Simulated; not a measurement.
# Li2Mn4O8, LDA: a self-consistent calculation at fixed positions

Program: an electronic-structure code (development build), plane waves with its own PAW datasets. The cell matches entry 1514041 of the Crystallography Open Database, at 1.027 times its volume per atom.

## Input

Lengths are in Å, energies in eV and positions fractional. Keys for the starting density, mixing and convergence are left out.

```yaml
crystal:
  lattice:
    - [0.0, 4.15756902, 4.15756902]
    - [4.15756902, 0.0, 4.15756902]
    - [4.15756902, 4.15756902, 0.0]
  atoms:
    - { symbol: Li, position: [0.125, 0.125, 0.125] }
    - { symbol: Li, position: [0.875, 0.875, 0.875] }
    - { symbol: Mn, position: [0.5, 0.5, 0.5] }
    - { symbol: Mn, position: [0.0, 0.5, 0.5] }
    - { symbol: Mn, position: [0.5, 0.5, 0.0] }
    - { symbol: Mn, position: [0.5, 0.0, 0.5] }
    - { symbol: O, position: [0.26214, 0.26214, 0.26214] }
    - { symbol: O, position: [0.28642, 0.73786, 0.73786] }
    - { symbol: O, position: [0.26214, 0.26214, 0.71358] }
    - { symbol: O, position: [0.73786, 0.28642, 0.73786] }
    - { symbol: O, position: [0.71358, 0.26214, 0.26214] }
    - { symbol: O, position: [0.73786, 0.73786, 0.73786] }
    - { symbol: O, position: [0.26214, 0.71358, 0.26214] }
    - { symbol: O, position: [0.73786, 0.73786, 0.28642] }
kpoints:
  mp_grid: { grid: [4, 4, 4], shift: [0.0, 0.0, 0.0] }
magnetization:
  spin_polarized: true
scf:
  occupations: { method: fermi_dirac }
hamiltonian:
  pseudopotentials: { kind: paw }
  xc: lda
total_charge: -1
basis:
  ecutwfc: 420
```

## Result

- Free energy: -20206.3043 eV per cell, -1443.3074 eV per atom (its zero depends on the PAW datasets)
- Energy extrapolated to zero smearing: -20206.1698 eV per cell
- Valence electrons: 115
- k-points at the start of the run: 8
- Spin: collinear
- Total spin moment of the cell: about 9.1 μB

Electrons near each atom are the smooth valence density's integral over a sphere (radii in Å: Li 1.40, Mn 1.40, O 0.95). The spheres may overlap, only waves up to 11 Å⁻¹ are summed, and the values aren't ionic charges. The spin moments are the program's own, from other spheres that don't overlap.

| Atom | Electrons | Spin moment, μB |
|---|---|---|
| Li 1 | 3.54 | 0.01 |
| Li 2 | 3.54 | 0.01 |
| Mn 3 | 15.37 | 1.97 |
| Mn 4 | 15.37 | 1.97 |
| Mn 5 | 15.37 | 1.97 |
| Mn 6 | 15.37 | 1.97 |
| O 7 | 5.67 | 0.01 |
| O 8 | 5.67 | 0.01 |
| O 9 | 5.67 | 0.01 |
| O 10 | 5.67 | 0.01 |
| O 11 | 5.67 | 0.01 |
| O 12 | 5.67 | 0.01 |
| O 13 | 5.67 | 0.01 |
| O 14 | 5.67 | 0.01 |

Long-wave Fourier components of the smooth valence density, as its integral over the cell times exp(-iG·r), in electrons:

| h k l | d, Å | Re | Im |
|---|---|---|---|
| 0 0 1 | 4.801 | -26.8 | 0.00 |
| 0 1 0 | 4.801 | -26.8 | 0.00 |
| 1 0 0 | 4.801 | -26.8 | 0.00 |
| 1 1 1 | 4.801 | 26.8 | 0.00 |
| 0 1 -1 | 2.940 | 4.49 | 0.00 |
| 1 0 -1 | 2.940 | 4.49 | 0.00 |
| 1 1 2 | 2.940 | -4.49 | 0.00 |
| 1 2 1 | 2.940 | -4.49 | 0.00 |
| 1 -1 0 | 2.940 | 4.49 | 0.00 |
| 2 1 1 | 2.940 | -4.49 | 0.00 |
| 0 1 2 | 2.507 | -19.5 | 0.00 |
| 0 2 1 | 2.507 | -19.5 | 0.00 |
| 1 0 2 | 2.507 | -19.5 | 0.00 |
| 1 1 -1 | 2.507 | 19.5 | 0.00 |

This state isn't known to be the ground state.
